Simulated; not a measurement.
# Fe2Nb2O8, r2SCAN: a self-consistent calculation at fixed positions

Program: an electronic-structure code (development build), plane waves with its own PAW datasets. The cell is strained, with displaced atoms. It was generated, and needn't be a real material.

## Input

Lengths are in Å, energies in eV and positions fractional. Keys for the starting density, mixing and convergence are left out.

```yaml
crystal:
  lattice:
    - [4.915311, -0.01844, -0.003945]
    - [-0.020712, 5.558125, 0.034753]
    - [-0.00845, 0.028759, 4.590623]
  atoms:
    - { symbol: Fe, position: [0.233288, 0.644982, 0.511397] }
    - { symbol: Fe, position: [0.759548, 0.336176, 0.519771] }
    - { symbol: Nb, position: [0.236241, 0.156939, 0.035458] }
    - { symbol: Nb, position: [0.728224, 0.823827, 0.998383] }
    - { symbol: O, position: [0.930281, 0.094498, 0.77723] }
    - { symbol: O, position: [0.569017, 0.135201, 0.239581] }
    - { symbol: O, position: [0.07333, 0.892441, 0.236816] }
    - { symbol: O, position: [0.405691, 0.872277, 0.788259] }
    - { symbol: O, position: [0.409765, 0.39847, 0.73659] }
    - { symbol: O, position: [0.055306, 0.382469, 0.236314] }
    - { symbol: O, position: [0.608264, 0.620035, 0.263769] }
    - { symbol: O, position: [0.922058, 0.584654, 0.738774] }
kpoints:
  mp_grid: { grid: [4, 3, 4], shift: [0.0, 0.5, 0.5] }
magnetization:
  spin_polarized: false
scf:
  occupations: { method: fermi_dirac }
  lower_state_search: "off"
hamiltonian:
  pseudopotentials: { kind: paw }
  xc: r2scan
basis:
  ecutwfc: 500
```

## Result

- Free energy: -22650.8194 eV per cell, -1887.5683 eV per atom (its zero depends on the PAW datasets)
- Energy extrapolated to zero smearing: -22650.6561 eV per cell
- Valence electrons: 106
- k-points at the start of the run: 24
- Spin: not polarised

Electrons near each atom are the smooth valence density's integral over a sphere (radii in Å: Fe 1.40, Nb 1.40, O 0.95). The spheres may overlap, only waves up to 11 Å⁻¹ are summed, and the values aren't ionic charges.

| Atom | Electrons |
|---|---|
| Fe 1 | 16.12 |
| Fe 2 | 16.26 |
| Nb 3 | 12.47 |
| Nb 4 | 12.30 |
| O 5 | 5.83 |
| O 6 | 5.81 |
| O 7 | 5.84 |
| O 8 | 5.83 |
| O 9 | 5.70 |
| O 10 | 5.82 |
| O 11 | 5.84 |
| O 12 | 5.75 |

Long-wave Fourier components of the smooth valence density, as its integral over the cell times exp(-iG·r), in electrons:

| h k l | d, Å | Re | Im |
|---|---|---|---|
| 0 1 0 | 5.558 | -6.63 | -0.60 |
| 1 0 0 | 4.915 | 3.22 | 0.31 |
| 0 0 1 | 4.590 | -6.30 | 0.51 |
| 1 -1 0 | 3.696 | -7.74 | 0.46 |
| 1 1 0 | 3.668 | 5.86 | -2.63 |
| 0 1 1 | 3.561 | 22.3 | -1.66 |
| 0 1 -1 | 3.518 | 25.5 | 4.17 |
| 1 0 -1 | 3.359 | -1.60 | -0.41 |
| 1 0 1 | 3.350 | -1.90 | -0.61 |
| 1 -1 -1 | 2.893 | 30.9 | 4.09 |
| 1 1 1 | 2.875 | -27.9 | -0.29 |
| 1 -1 1 | 2.864 | 25.4 | -2.19 |
| 1 1 -1 | 2.857 | -25.9 | -8.09 |
| 0 2 0 | 2.779 | -7.96 | -1.07 |

This state isn't known to be the ground state.
